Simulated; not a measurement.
# Cd2F8Cu2, PBEsol: a self-consistent calculation at fixed positions

Program: an electronic-structure code (development build), plane waves with its own PAW datasets. The cell is a crystal's, with a point defect. It was generated, and needn't be a real material.

## Input

Lengths are in Å, energies in eV and positions fractional. Keys for the starting density, mixing and convergence are left out.

```yaml
crystal:
  lattice:
    - [0.189075, 5.390797, -0.065341]
    - [5.259798, 0.189075, -0.044997]
    - [2.768016, 2.853217, -4.977882]
  atoms:
    - { symbol: Cd, position: [0.166141, 0.250801, 0.537164] }
    - { symbol: Cd, position: [0.763772, 0.776835, 0.474383] }
    - { symbol: F, position: [0.482217, 0.013115, 0.026291] }
    - { symbol: Cu, position: [0.99557, 0.475036, 0.005993], spin: 1.0 }
    - { symbol: F, position: [0.807031, 0.290969, 0.769537] }
    - { symbol: F, position: [0.273847, 0.440457, 0.777474] }
    - { symbol: Cu, position: [0.415994, 0.946069, 0.737199], spin: 1.0 }
    - { symbol: F, position: [0.947603, 0.818262, 0.743408] }
    - { symbol: F, position: [0.674493, 0.545965, 0.235922] }
    - { symbol: F, position: [0.15915, 0.670697, 0.276597] }
    - { symbol: F, position: [0.058187, 0.173384, 0.242157] }
    - { symbol: F, position: [0.569387, 0.098326, 0.245113] }
kpoints:
  mp_grid: { grid: [4, 4, 4], shift: [0.0, 0.5, 0.0] }
magnetization:
  spin_polarized: true
scf:
  occupations: { method: fermi_dirac }
hamiltonian:
  pseudopotentials: { kind: paw }
  xc: pbesol
basis:
  ecutwfc: 420
```

## Result

- Free energy: -35938.3924 eV per cell, -2994.8660 eV per atom (its zero depends on the PAW datasets)
- Energy extrapolated to zero smearing: -35938.3616 eV per cell
- Valence electrons: 134
- k-points at the start of the run: 32
- Spin: collinear
- Total spin moment of the cell: about 0.0 μB

Electrons near each atom are the smooth valence density's integral over a sphere (radii in Å: Cd 1.40, F 0.96, Cu 1.40). The spheres may overlap, only waves up to 11 Å⁻¹ are summed, and the values aren't ionic charges. The spin moments are the program's own, from other spheres that don't overlap.

| Atom | Electrons | Spin moment, μB |
|---|---|---|
| Cd 1 | 19.14 | -0.01 |
| Cd 2 | 18.80 | 0.00 |
| F 3 | 6.49 | -0.53 |
| Cu 4 | 20.61 | 0.53 |
| F 5 | 6.72 | -0.20 |
| F 6 | 6.85 | 0.06 |
| Cu 7 | 18.35 | -0.01 |
| F 8 | 6.69 | 0.06 |
| F 9 | 6.68 | 0.06 |
| F 10 | 6.70 | -0.11 |
| F 11 | 6.76 | 0.08 |
| F 12 | 6.60 | -0.01 |

Long-wave Fourier components of the smooth valence density, as its integral over the cell times exp(-iG·r), in electrons:

| h k l | d, Å | Re | Im |
|---|---|---|---|
| 0 0 1 | 4.921 | -9.65 | 9.82 |
| 1 0 1 | 4.769 | 14.6 | -6.62 |
| 1 0 0 | 4.673 | 13.5 | -4.03 |
| 0 1 1 | 4.663 | -13.9 | 4.95 |
| 0 1 0 | 4.601 | 2.45 | -2.35 |
| 1 1 1 | 3.897 | 11.6 | -6.63 |
| 1 -1 0 | 3.631 | -10.7 | 6.28 |
| 1 1 2 | 3.100 | -48.1 | 6.51 |
| 1 1 0 | 3.012 | -48.4 | -10.9 |
| 1 -1 1 | 2.929 | -42.8 | -13.9 |
| 1 -1 -1 | 2.915 | -39.4 | 2.61 |
| 1 0 2 | 2.831 | 14.0 | 7.72 |
| 0 1 2 | 2.803 | -24.5 | -7.49 |
| 1 0 -1 | 2.771 | -8.91 | 4.36 |

This state isn't known to be the ground state.
